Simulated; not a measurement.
# Pd4SbAs3S4, PBE: a self-consistent calculation at fixed positions

Program: an electronic-structure code (development build), plane waves with its own PAW datasets. The cell is a crystal's, with a point defect. It was generated, and needn't be a real material.

## Input

Lengths are in Å, energies in eV and positions fractional. Keys for the starting density, mixing and convergence are left out.

```yaml
crystal:
  lattice:
    - [6.209217, 0.082034, 0.018864]
    - [0.082034, 6.012188, -0.031017]
    - [0.018864, -0.031017, 6.179574]
  atoms:
    - { symbol: Pd, position: [0.02851, 0.992994, 0.989733] }
    - { symbol: Pd, position: [0.519043, 0.96296, 0.516204] }
    - { symbol: Pd, position: [0.490518, 0.535242, 0.992679] }
    - { symbol: Pd, position: [0.01139, 0.494972, 0.454503] }
    - { symbol: Sb, position: [0.60382, 0.603126, 0.568099] }
    - { symbol: As, position: [0.880666, 0.396807, 0.076876] }
    - { symbol: As, position: [0.16391, 0.84845, 0.440209] }
    - { symbol: As, position: [0.429617, 0.112454, 0.914282] }
    - { symbol: S, position: [0.332796, 0.393084, 0.387296] }
    - { symbol: S, position: [0.138816, 0.633051, 0.884166] }
    - { symbol: S, position: [0.853461, 0.140382, 0.583122] }
    - { symbol: S, position: [0.625255, 0.942652, 0.106659] }
kpoints:
  mp_grid: { grid: [3, 3, 3], shift: [0.0, 0.5, 0.5] }
magnetization:
  spin_polarized: false
scf:
  occupations: { method: fermi_dirac }
  lower_state_search: "off"
hamiltonian:
  pseudopotentials: { kind: paw }
  xc: pbe
basis:
  ecutwfc: 420
```

## Result

- Free energy: -52552.8873 eV per cell, -4379.4073 eV per atom (its zero depends on the PAW datasets)
- Energy extrapolated to zero smearing: -52552.8013 eV per cell
- Valence electrons: 156
- k-points at the start of the run: 14
- Spin: not polarised

Electrons near each atom are the smooth valence density's integral over a sphere (radii in Å: Pd 1.40, Sb 1.40, As 1.40, S 1.32). The spheres may overlap, only waves up to 11 Å⁻¹ are summed, and the values aren't ionic charges.

| Atom | Electrons |
|---|---|
| Pd 1 | 17.23 |
| Pd 2 | 17.69 |
| Pd 3 | 17.31 |
| Pd 4 | 17.70 |
| Sb 5 | 13.39 |
| As 6 | 13.88 |
| As 7 | 13.99 |
| As 8 | 14.34 |
| S 9 | 5.58 |
| S 10 | 5.37 |
| S 11 | 5.24 |
| S 12 | 5.60 |

Long-wave Fourier components of the smooth valence density, as its integral over the cell times exp(-iG·r), in electrons:

| h k l | d, Å | Re | Im |
|---|---|---|---|
| 1 0 0 | 6.207 | -5.54 | -3.96 |
| 0 0 1 | 6.179 | -0.54 | -0.54 |
| 0 1 0 | 6.010 | -2.37 | 7.77 |
| 1 0 1 | 4.393 | -0.34 | -13.2 |
| 1 1 0 | 4.377 | 1.45 | -16.1 |
| 1 0 -1 | 4.366 | 0.66 | 16.9 |
| 0 1 -1 | 4.331 | 2.67 | -27.5 |
| 0 1 1 | 4.286 | 1.89 | -11.8 |
| 1 -1 0 | 4.261 | -13.1 | -6.86 |
| 1 1 -1 | 3.577 | 24.9 | 0.01 |
| 1 1 1 | 3.567 | 21.7 | 0.89 |
| 1 -1 1 | 3.527 | 27.8 | 2.08 |
| 1 -1 -1 | 3.489 | 24.1 | -15.1 |
| 2 0 0 | 3.104 | 48.7 | -7.38 |

This state isn't known to be the ground state.
